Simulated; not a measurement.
# CeN, a composed functional: a self-consistent calculation at fixed positions

Program: an electronic-structure code (development build), plane waves with its own PAW datasets. The cell matches entry 9008612 of the Crystallography Open Database, at 1.021 times its volume per atom.

## Input

Lengths are in Å, energies in eV and positions fractional. Keys for the starting density, mixing and convergence are left out.

```yaml
crystal:
  lattice:
    - [0.0, 2.523268, 2.523268]
    - [2.523268, 0.0, 2.523268]
    - [2.523268, 2.523268, 0.0]
  atoms:
    - { symbol: Ce, position: [0.0, 0.0, 0.0] }
    - { symbol: "N", position: [0.5, 0.5, 0.5] }
kpoints:
  mp_grid: { grid: [4, 4, 4], shift: [0, 0, 0] }
magnetization:
  spin_polarized: false
scf:
  occupations: { method: gaussian, width: 0.2967 }
hamiltonian:
  pseudopotentials: { kind: paw }
  xc:
    exchange: hjs_pbesol
    correlation: pbesol
    exx: { coeff: 0.324, omega: 0.177 }
basis:
  ecutwfc: 420
```

## Result

The hybrid ran on the mesh above. Its free energy and density were then corrected to a 6×6×6 mesh, by adding the change that a PBEsol run showed between the two meshes.

- Free energy: -6903.6946 eV per cell, -3451.8473 eV per atom (its zero depends on the PAW datasets)
- Valence electrons: 17
- k-points at the start of the run: 8
- Spin: not polarised

Electrons near each atom are the smooth valence density's integral over a sphere (radii in Å: Ce 1.40, N 1.02). The spheres may overlap, only waves up to 11 Å⁻¹ are summed, and the values aren't ionic charges.

| Atom | Electrons |
|---|---|
| Ce 1 | 9.30 |
| N 2 | 4.81 |

Long-wave Fourier components of the smooth valence density, as its integral over the cell times exp(-iG·r), in electrons:

| h k l | d, Å | Re | Im |
|---|---|---|---|
| 0 0 1 | 2.914 | 0.80 | 0.00 |
| 0 1 0 | 2.914 | 0.80 | 0.00 |
| 1 0 0 | 2.914 | 0.80 | 0.00 |
| 1 1 1 | 2.914 | 0.80 | 0.00 |
| 0 1 1 | 2.523 | 5.96 | 0.00 |
| 1 0 1 | 2.523 | 5.96 | 0.00 |
| 1 1 0 | 2.523 | 5.96 | 0.00 |
| 0 1 -1 | 1.784 | 2.17 | 0.00 |
| 1 0 -1 | 1.784 | 2.17 | 0.00 |
| 1 1 2 | 1.784 | 2.17 | 0.00 |
| 1 2 1 | 1.784 | 2.17 | 0.00 |
| 1 -1 0 | 1.784 | 2.17 | 0.00 |
| 2 1 1 | 1.784 | 2.17 | 0.00 |
| 0 1 2 | 1.522 | -1.22 | 0.00 |

This state isn't known to be the ground state.
